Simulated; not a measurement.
# Sn2Cl6, r2SCAN with spin-orbit coupling: a self-consistent calculation at fixed positions

Program: an electronic-structure code (development build), plane waves with its own PAW datasets. The cell is a known structure type with other elements put in, at an estimated volume. It was generated, and needn't be a real material.

## Input

Lengths are in Å, energies in eV and positions fractional. Keys for the starting density, mixing and convergence are left out.

```yaml
crystal:
  lattice:
    - [6.153747, 0.0, 0.0]
    - [0.0, 6.153747, 0.0]
    - [0.0, 0.0, 6.153747]
  atoms:
    - { symbol: Sn, position: [0.0, 0.0, 0.0] }
    - { symbol: Sn, position: [0.5, 0.5, 0.5] }
    - { symbol: Cl, position: [0.25, 0.0, 0.5] }
    - { symbol: Cl, position: [0.5, 0.75, 0.0] }
    - { symbol: Cl, position: [0.75, 0.0, 0.5] }
    - { symbol: Cl, position: [0.5, 0.25, 0.0] }
    - { symbol: Cl, position: [0.0, 0.5, 0.75] }
    - { symbol: Cl, position: [0.0, 0.5, 0.25] }
kpoints:
  mp_grid: { grid: [3, 3, 3], shift: [0.5, 0.5, 0.5] }
magnetization:
  noncollinear: true
  spin_orbit: true
scf:
  occupations: { method: fermi_dirac }
hamiltonian:
  pseudopotentials: { kind: paw_fr }
  xc: r2scan
basis:
  ecutwfc: 500
```

## Result

- Free energy: -18559.1795 eV per cell, -2319.8974 eV per atom (its zero depends on the PAW datasets)
- Energy extrapolated to zero smearing: -18559.0412 eV per cell
- Valence electrons: 70
- k-points at the start of the run: 4
- Spin: spinor wavefunctions, with every site's spin moment under 0.01 μB

Electrons near each atom are the smooth valence density's integral over a sphere (radii in Å: Sn 1.40, Cl 1.28). The spheres may overlap, only waves up to 11 Å⁻¹ are summed, and the values aren't ionic charges.

| Atom | Electrons |
|---|---|
| Sn 1 | 11.64 |
| Sn 2 | 11.64 |
| Cl 3 | 6.04 |
| Cl 4 | 6.04 |
| Cl 5 | 6.04 |
| Cl 6 | 6.04 |
| Cl 7 | 6.04 |
| Cl 8 | 6.04 |

Long-wave Fourier components of the smooth valence density, as its integral over the cell times exp(-iG·r), in electrons:

| h k l | d, Å | Re | Im |
|---|---|---|---|
| 0 1 1 | 4.351 | 10.0 | 0.00 |
| 0 1 -1 | 4.351 | 10.0 | 0.00 |
| 1 0 1 | 4.351 | 10.0 | 0.00 |
| 1 0 -1 | 4.351 | 10.0 | 0.00 |
| 1 1 0 | 4.351 | 10.0 | 0.00 |
| 1 -1 0 | 4.351 | 10.0 | 0.00 |
| 0 0 2 | 3.077 | 23.3 | 0.00 |
| 0 2 0 | 3.077 | 23.3 | 0.00 |
| 2 0 0 | 3.077 | 23.3 | 0.00 |
| 0 1 2 | 2.752 | 12.1 | 0.00 |
| 0 1 -2 | 2.752 | 12.1 | 0.00 |
| 0 2 1 | 2.752 | -12.1 | 0.00 |
| 0 2 -1 | 2.752 | -12.1 | 0.00 |
| 1 0 2 | 2.752 | -12.1 | 0.00 |

A later search on this cell and these settings reached a lower state, so the state above isn't the ground state.
